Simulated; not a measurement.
# Be3CrS4, a composed functional: a self-consistent calculation at fixed positions

Program: an electronic-structure code (development build), plane waves with its own PAW datasets. The cell is a crystal's, with a point defect. It was generated, and needn't be a real material.

## Input

Lengths are in Å, energies in eV and positions fractional. Keys for the starting density, mixing and convergence are left out.

```yaml
crystal:
  lattice:
    - [-2.533241, 2.475544, 4.899751]
    - [2.529736, -2.536921, 4.928687]
    - [2.495082, 2.469826, -0.016221]
  atoms:
    - { symbol: Be, position: [0.00049, 0.000568, 0.010647] }
    - { symbol: Be, position: [0.985784, 0.499664, 0.492886] }
    - { symbol: Be, position: [0.498114, 0.996421, 0.502606] }
    - { symbol: Cr, position: [0.508583, 0.500832, 0.01085] }
    - { symbol: S, position: [0.133456, 0.123582, 0.519294] }
    - { symbol: S, position: [0.129371, 0.622442, 0.99428] }
    - { symbol: S, position: [0.628858, 0.126974, 0.010983] }
    - { symbol: S, position: [0.604295, 0.639622, 0.497331] }
kpoints:
  mp_grid: { grid: [2, 2, 4], shift: [0, 0, 0] }
magnetization:
  spin_polarized: false
scf:
  occupations: { method: gaussian, width: 0.0251 }
hamiltonian:
  pseudopotentials: { kind: paw }
  xc:
    exchange: pbe
    correlation: pbe
    exx: [{ coeff: 0.385, omega: 1.197 }, { coeff: 0.115 }]
basis:
  ecutwfc: 420
```

## Result

The hybrid ran on the mesh above. Its free energy and density were then corrected to a 3×3×5 mesh, by adding the change that a PBE run showed between the two meshes.

- Free energy: -7271.1609 eV per cell, -908.8951 eV per atom (its zero depends on the PAW datasets)
- Valence electrons: 44
- k-points at the start of the run: 12
- Spin: not polarised

Electrons near each atom are the smooth valence density's integral over a sphere (radii in Å: Be 1.31, Cr 1.40, S 1.32). The spheres may overlap, only waves up to 11 Å⁻¹ are summed, and the values aren't ionic charges.

| Atom | Electrons |
|---|---|
| Be 1 | 2.15 |
| Be 2 | 2.05 |
| Be 3 | 2.30 |
| Cr 4 | 14.26 |
| S 5 | 5.53 |
| S 6 | 5.59 |
| S 7 | 5.63 |
| S 8 | 5.86 |

Long-wave Fourier components of the smooth valence density, as its integral over the cell times exp(-iG·r), in electrons:

| h k l | d, Å | Re | Im |
|---|---|---|---|
| 0 1 0 | 5.791 | -10.7 | 0.34 |
| 1 0 0 | 5.745 | -11.6 | 0.11 |
| 1 1 0 | 4.914 | 10.8 | -0.82 |
| 1 -1 0 | 3.562 | 9.55 | 0.17 |
| 0 0 1 | 3.510 | 9.58 | -0.55 |
| 1 0 -1 | 3.014 | -9.07 | -0.25 |
| 0 1 1 | 3.006 | -9.10 | 0.47 |
| 0 1 -1 | 2.998 | -9.24 | -0.94 |
| 1 2 0 | 2.986 | -8.77 | 0.48 |
| 1 0 1 | 2.978 | -8.03 | 1.80 |
| 2 1 0 | 2.967 | -9.33 | 1.58 |
| 0 2 0 | 2.895 | 10.3 | -10.2 |
| 2 0 0 | 2.873 | 10.6 | -10.8 |
| 1 1 -1 | 2.869 | 10.3 | 10.1 |

This state isn't known to be the ground state.
